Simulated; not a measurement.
# Rh4Mg2B4, r2SCAN: a self-consistent calculation at fixed positions

Program: an electronic-structure code (development build), plane waves with its own PAW datasets. The cell is a known structure type with other elements put in, at an estimated volume. It was generated, and needn't be a real material.

## Input

Lengths are in Å, energies in eV and positions fractional. Keys for the starting density, mixing and convergence are left out.

```yaml
crystal:
  lattice:
    - [0.0, 4.29412647, 2.73619777]
    - [0.0, -4.29412647, 2.73619777]
    - [4.87572267, 0.0, -2.73619777]
  atoms:
    - { symbol: Rh, position: [0.3699, 0.3699, 0.7398] }
    - { symbol: Rh, position: [0.6301, 0.6301, 0.2602] }
    - { symbol: Rh, position: [0.3801, 0.8801, 0.7602] }
    - { symbol: Rh, position: [0.1199, 0.6199, 0.2398] }
    - { symbol: Mg, position: [0.0, 0.0, 0.0] }
    - { symbol: Mg, position: [0.75, 0.25, 0.5] }
    - { symbol: B, position: [0.328, 0.672, 0.0] }
    - { symbol: B, position: [0.672, 0.328, 0.0] }
    - { symbol: B, position: [0.422, 0.578, 0.5] }
    - { symbol: B, position: [0.078, 0.922, 0.5] }
kpoints:
  mp_grid: { grid: [4, 4, 4], shift: [0.0, 0.0, 0.5] }
magnetization:
  spin_polarized: false
scf:
  occupations: { method: fermi_dirac }
  lower_state_search: "off"
hamiltonian:
  pseudopotentials: { kind: paw }
  xc: r2scan
basis:
  ecutwfc: 500
```

## Result

- Free energy: -30141.3642 eV per cell, -3014.1364 eV per atom (its zero depends on the PAW datasets)
- Energy extrapolated to zero smearing: -30141.3391 eV per cell
- Valence electrons: 100
- k-points at the start of the run: 15
- Spin: not polarised

Electrons near each atom are the smooth valence density's integral over a sphere (radii in Å: Rh 1.40, Mg 1.40, B 1.15). The spheres may overlap, only waves up to 11 Å⁻¹ are summed, and the values aren't ionic charges.

| Atom | Electrons |
|---|---|
| Rh 1 | 17.49 |
| Rh 2 | 17.49 |
| Rh 3 | 17.49 |
| Rh 4 | 17.49 |
| Mg 5 | 8.92 |
| Mg 6 | 8.92 |
| B 7 | 3.82 |
| B 8 | 3.82 |
| B 9 | 3.82 |
| B 10 | 3.82 |

Long-wave Fourier components of the smooth valence density, as its integral over the cell times exp(-iG·r), in electrons:

| h k l | d, Å | Re | Im |
|---|---|---|---|
| 0 1 0 | 4.171 | -12.0 | 12.0 |
| 0 1 -1 | 4.171 | -12.0 | -12.0 |
| 1 0 0 | 4.171 | -12.0 | -12.0 |
| 1 0 -1 | 4.171 | -12.0 | 12.0 |
| 1 -1 1 | 3.223 | 8.03 | 0.00 |
| 1 -1 -1 | 3.223 | 8.03 | 0.00 |
| 0 1 1 | 2.658 | 20.4 | 20.4 |
| 0 1 -2 | 2.658 | 20.4 | -20.4 |
| 1 0 1 | 2.658 | 20.4 | -20.4 |
| 1 0 -2 | 2.658 | 20.4 | 20.4 |
| 1 -2 0 | 2.455 | -3.74 | 3.74 |
| 1 -2 1 | 2.455 | -3.74 | -3.74 |
| 2 -1 0 | 2.455 | -3.74 | 3.74 |
| 2 -1 -1 | 2.455 | -3.74 | -3.74 |

This state isn't known to be the ground state.
